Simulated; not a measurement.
# Gd2, r2SCAN: a self-consistent calculation at fixed positions

Program: an electronic-structure code (development build), plane waves with its own PAW datasets. The cell is a known structure type with other elements put in, at an estimated volume. It was generated, and needn't be a real material.

## Input

Lengths are in Å, energies in eV and positions fractional. Keys for the starting density, mixing and convergence are left out.

```yaml
crystal:
  lattice:
    - [3.945286, 0.0, 0.0]
    - [-1.972643, 3.416719, 0.0]
    - [0.0, 0.0, 6.405331]
  atoms:
    - { symbol: Gd, position: [0.33333, 0.66667, 0.25] }
    - { symbol: Gd, position: [0.66666, 0.33333, 0.75] }
kpoints:
  mp_grid: { grid: [5, 5, 3], shift: [0.0, 0.0, 0.5] }
magnetization:
  spin_polarized: false
scf:
  occupations: { method: fermi_dirac, width: 0.1108 }
  lower_state_search: standard
hamiltonian:
  pseudopotentials: { kind: paw }
  xc: r2scan
basis:
  ecutwfc: 500
```

## Result

- Free energy: -18676.4184 eV per cell, -9338.2092 eV per atom (its zero depends on the PAW datasets)
- Energy extrapolated to zero smearing: -18676.2883 eV per cell
- Valence electrons: 36
- k-points at the start of the run: 38 (the crystal's symmetry wasn't imposed)
- Spin: not polarised

Electrons near each atom are the smooth valence density's integral over a sphere (radii in Å: Gd 1.40). The spheres may overlap, only waves up to 11 Å⁻¹ are summed, and the values aren't ionic charges.

| Atom | Electrons |
|---|---|
| Gd 1 | 15.74 |
| Gd 2 | 15.74 |

Long-wave Fourier components of the smooth valence density, as its integral over the cell times exp(-iG·r), in electrons:

| h k l | d, Å | Re | Im |
|---|---|---|---|
| 0 1 0 | 3.417 | -11.5 | 0.00 |
| 1 0 0 | 3.417 | -11.5 | 0.00 |
| 1 -1 0 | 3.417 | -11.5 | 0.00 |
| 0 0 2 | 3.203 | -22.1 | 0.00 |
| 0 1 1 | 3.015 | 18.3 | 0.00 |
| 0 1 -1 | 3.015 | -18.3 | 0.00 |
| 1 0 1 | 3.015 | -18.3 | 0.00 |
| 1 0 -1 | 3.015 | 18.3 | 0.00 |
| 1 -1 1 | 3.015 | 18.3 | 0.00 |
| 1 -1 -1 | 3.015 | -18.3 | 0.00 |
| 0 1 2 | 2.337 | 8.36 | 0.00 |
| 0 1 -2 | 2.337 | 8.36 | 0.00 |
| 1 0 2 | 2.337 | 8.36 | 0.00 |
| 1 0 -2 | 2.337 | 8.36 | 0.00 |

This state isn't known to be the ground state.
